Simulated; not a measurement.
# B2Tb, r2SCAN: a self-consistent calculation at fixed positions

Program: an electronic-structure code (development build), plane waves with its own PAW datasets. The cell is strained, with displaced atoms. It was generated, and needn't be a real material.

## Input

Lengths are in Å, energies in eV and positions fractional. Keys for the starting density, mixing and convergence are left out.

```yaml
crystal:
  lattice:
    - [3.33444, 0.006792, 0.007273]
    - [-1.661338, 2.922393, 0.020043]
    - [0.00858, 0.032257, 4.003449]
  atoms:
    - { symbol: B, position: [0.297227, 0.659167, 0.522208] }
    - { symbol: B, position: [0.647703, 0.352872, 0.480111] }
    - { symbol: Tb, position: [0.972098, 0.980043, 0.009438] }
kpoints:
  mp_grid: { grid: [6, 6, 5], shift: [0.0, 0.5, 0.0] }
magnetization:
  spin_polarized: false
scf:
  occupations: { method: fermi_dirac }
  lower_state_search: standard
hamiltonian:
  pseudopotentials: { kind: paw }
  xc: r2scan
basis:
  ecutwfc: 500
```

## Result

- Free energy: -10265.7540 eV per cell, -3421.9180 eV per atom (its zero depends on the PAW datasets)
- Energy extrapolated to zero smearing: -10265.7198 eV per cell
- Valence electrons: 25
- k-points at the start of the run: 90
- Spin: not polarised

Electrons near each atom are the smooth valence density's integral over a sphere (radii in Å: B 1.15, Tb 1.40). The spheres may overlap, only waves up to 11 Å⁻¹ are summed, and the values aren't ionic charges.

| Atom | Electrons |
|---|---|
| B 1 | 2.84 |
| B 2 | 2.85 |
| Tb 3 | 16.92 |

Long-wave Fourier components of the smooth valence density, as the integral over the cell of the density times exp(-iG·r), in electrons:

| h k l | d, Å | Re | Im |
|---|---|---|---|
| 0 0 1 | 4.003 | 10.0 | -0.81 |
| 0 1 0 | 2.925 | 9.67 | 1.48 |
| 1 0 0 | 2.902 | 9.89 | 1.76 |
| 1 -1 0 | 2.892 | 9.97 | 0.29 |
| 0 1 1 | 2.380 | 10.2 | 0.58 |
| 1 0 1 | 2.363 | 10.2 | 1.24 |
| 1 -1 -1 | 2.349 | 10.2 | 1.23 |
| 0 1 -1 | 2.344 | 10.2 | 1.64 |
| 1 -1 1 | 2.340 | 9.76 | 0.04 |
| 1 0 -1 | 2.337 | 9.46 | 2.23 |
| 0 0 2 | 2.002 | 8.32 | -0.90 |
| 1 1 0 | 1.686 | 5.82 | 1.76 |
| 1 -2 0 | 1.681 | 6.01 | -0.37 |
| 2 -1 0 | 1.667 | 5.73 | 1.34 |

This state isn't known to be the ground state. Spin polarisation was switched off, and a magnetic state may lie much lower.
